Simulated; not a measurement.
# Ba2F4, PBE: a self-consistent calculation at fixed positions

Program: an electronic-structure code (development build), plane waves with its own PAW datasets. The cell is a known structure type with other elements put in, then strained and with its atoms displaced. It was generated, and needn't be a real material.

## Input

Lengths are in Å, energies in eV and positions fractional. Keys for the starting density, mixing and convergence are left out.

```yaml
crystal:
  lattice:
    - [3.617644, 2.315092, -0.024697]
    - [3.608685, -2.300473, 0.005593]
    - [1.889172, 0.051991, -6.938347]
  atoms:
    - { symbol: Ba, position: [0.191459, 0.801697, 0.763544] }
    - { symbol: Ba, position: [0.80716, 0.193401, 0.253207] }
    - { symbol: F, position: [0.428519, 0.128842, 0.967385] }
    - { symbol: F, position: [0.863452, 0.58522, 0.53352] }
    - { symbol: F, position: [0.575253, 0.828085, 0.023623] }
    - { symbol: F, position: [0.182818, 0.405064, 0.464296] }
kpoints:
  mp_grid: { grid: [5, 5, 3], shift: [0.0, 0.5, 0.5] }
magnetization:
  spin_polarized: false
scf:
  occupations: { method: fermi_dirac }
  lower_state_search: "off"
hamiltonian:
  pseudopotentials: { kind: paw }
  xc: pbe
basis:
  ecutwfc: 420
```

## Result

- Free energy: -15117.8980 eV per cell, -2519.6497 eV per atom (its zero depends on the PAW datasets)
- Energy extrapolated to zero smearing: -15117.8235 eV per cell
- Valence electrons: 48
- k-points at the start of the run: 38
- Spin: not polarised

Electrons near each atom are the smooth valence density's integral over a sphere (radii in Å: Ba 1.40, F 0.96). The spheres may overlap, only waves up to 11 Å⁻¹ are summed, and the values aren't ionic charges.

| Atom | Electrons |
|---|---|
| Ba 1 | 7.42 |
| Ba 2 | 7.43 |
| F 3 | 7.34 |
| F 4 | 7.06 |
| F 5 | 7.34 |
| F 6 | 7.07 |

Long-wave Fourier components of the smooth valence density, as its integral over the cell times exp(-iG·r), in electrons:

| h k l | d, Å | Re | Im |
|---|---|---|---|
| 0 0 1 | 6.933 | 0.51 | 0.26 |
| 1 0 0 | 3.848 | -0.75 | -0.76 |
| 0 1 0 | 3.847 | -0.11 | 0.65 |
| 1 0 1 | 3.615 | -8.52 | 0.54 |
| 0 1 1 | 3.575 | 7.71 | 1.94 |
| 1 1 1 | 3.509 | 0.66 | -2.85 |
| 1 1 0 | 3.484 | -11.6 | 0.12 |
| 0 0 2 | 3.466 | 12.4 | 1.66 |
| 0 1 -1 | 3.186 | 22.0 | 1.20 |
| 1 0 -1 | 3.160 | -20.7 | 0.57 |
| 1 1 2 | 2.867 | -26.8 | -0.24 |
| 1 1 -1 | 2.826 | 0.46 | -1.75 |
| 1 0 2 | 2.805 | -0.14 | -1.28 |
| 0 1 2 | 2.768 | 0.50 | 1.58 |

This state isn't known to be the ground state.
